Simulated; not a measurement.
# W4Te8, PBE +U: a self-consistent calculation at fixed positions

Program: an electronic-structure code (development build), plane waves with its own PAW datasets. The cell is strained, with displaced atoms. It was generated, and needn't be a real material.

## Input

Lengths are in Å, energies in eV and positions fractional. Keys for the starting density, mixing and convergence are left out.

```yaml
crystal:
  lattice:
    - [6.167184, -0.010056, -0.016916]
    - [-0.005596, 3.443154, -0.001199]
    - [-0.037887, -0.004824, 13.853126]
  atoms:
    - { symbol: W, position: [0.550375, 0.034378, 0.983418] }
    - { symbol: W, position: [0.455994, 0.509186, 0.478399] }
    - { symbol: W, position: [0.910339, 0.481412, 0.993722] }
    - { symbol: W, position: [0.073904, 0.990214, 0.496863] }
    - { symbol: Te, position: [0.291807, 0.514659, 0.09359] }
    - { symbol: Te, position: [0.719682, 0.005148, 0.59733] }
    - { symbol: Te, position: [0.342681, 0.030567, 0.349047] }
    - { symbol: Te, position: [0.644375, 0.506022, 0.843438] }
    - { symbol: Te, position: [0.875676, 0.522639, 0.395256] }
    - { symbol: Te, position: [0.132021, 0.012036, 0.891022] }
    - { symbol: Te, position: [0.787077, 0.994123, 0.142015] }
    - { symbol: Te, position: [0.180974, 0.507756, 0.642742] }
kpoints:
  mp_grid: { grid: [3, 5, 2], shift: [0.5, 0.5, 0.0] }
magnetization:
  spin_polarized: false
scf:
  occupations: { method: gaussian, width: 0.0558 }
  lower_state_search: "off"
hamiltonian:
  pseudopotentials: { kind: paw }
  xc: pbe
  hubbard:
    projectors: all-electron-ortho-atomic
    sites: [{ species: W, l: d, u_eff: 3.14 }]
basis:
  ecutwfc: 420
```

## Result

- Free energy: -97362.3731 eV per cell, -8113.5311 eV per atom (its zero depends on the PAW datasets)
- Energy extrapolated to zero smearing: -97362.3712 eV per cell
- Valence electrons: 184
- k-points at the start of the run: 16
- Spin: not polarised

Electrons near each atom are the smooth valence density's integral over a sphere (radii in Å: W 1.40, Te 1.40). The spheres may overlap, only waves up to 11 Å⁻¹ are summed, and the values aren't ionic charges.

| Atom | Electrons |
|---|---|
| W 1 | 12.62 |
| W 2 | 12.52 |
| W 3 | 12.71 |
| W 4 | 12.86 |
| Te 5 | 14.22 |
| Te 6 | 14.24 |
| Te 7 | 14.39 |
| Te 8 | 14.31 |
| Te 9 | 14.43 |
| Te 10 | 14.32 |
| Te 11 | 14.22 |
| Te 12 | 14.19 |

Eigenvalues of the Hubbard occupation matrices (for one spin):

- W 1 5d: 0.39 0.46 0.51 0.61 0.66
- W 2 5d: 0.40 0.44 0.52 0.61 0.66
- W 3 5d: 0.39 0.48 0.52 0.60 0.67
- W 4 5d: 0.41 0.52 0.53 0.61 0.65

Long-wave Fourier components of the smooth valence density, as its integral over the cell times exp(-iG·r), in electrons:

| h k l | d, Å | Re | Im |
|---|---|---|---|
| 0 0 1 | 13.853 | -0.40 | 0.82 |
| 0 0 2 | 6.926 | 48.8 | 7.29 |
| 1 0 0 | 6.167 | 3.79 | 1.48 |
| 1 0 -1 | 5.646 | -1.54 | 7.33 |
| 1 0 1 | 5.623 | -5.78 | 11.4 |
| 1 0 -2 | 4.619 | 1.64 | 3.81 |
| 0 0 3 | 4.618 | -0.01 | -2.36 |
| 1 0 2 | 4.593 | 6.34 | -2.38 |
| 1 0 -3 | 3.706 | 6.01 | -13.1 |
| 1 0 3 | 3.687 | -2.69 | -7.53 |
| 0 0 4 | 3.463 | -37.1 | -0.04 |
| 0 1 0 | 3.443 | -0.17 | -1.20 |
| 0 1 -1 | 3.342 | -0.37 | 3.75 |
| 0 1 1 | 3.341 | 0.39 | -10.1 |

This state isn't known to be the ground state.
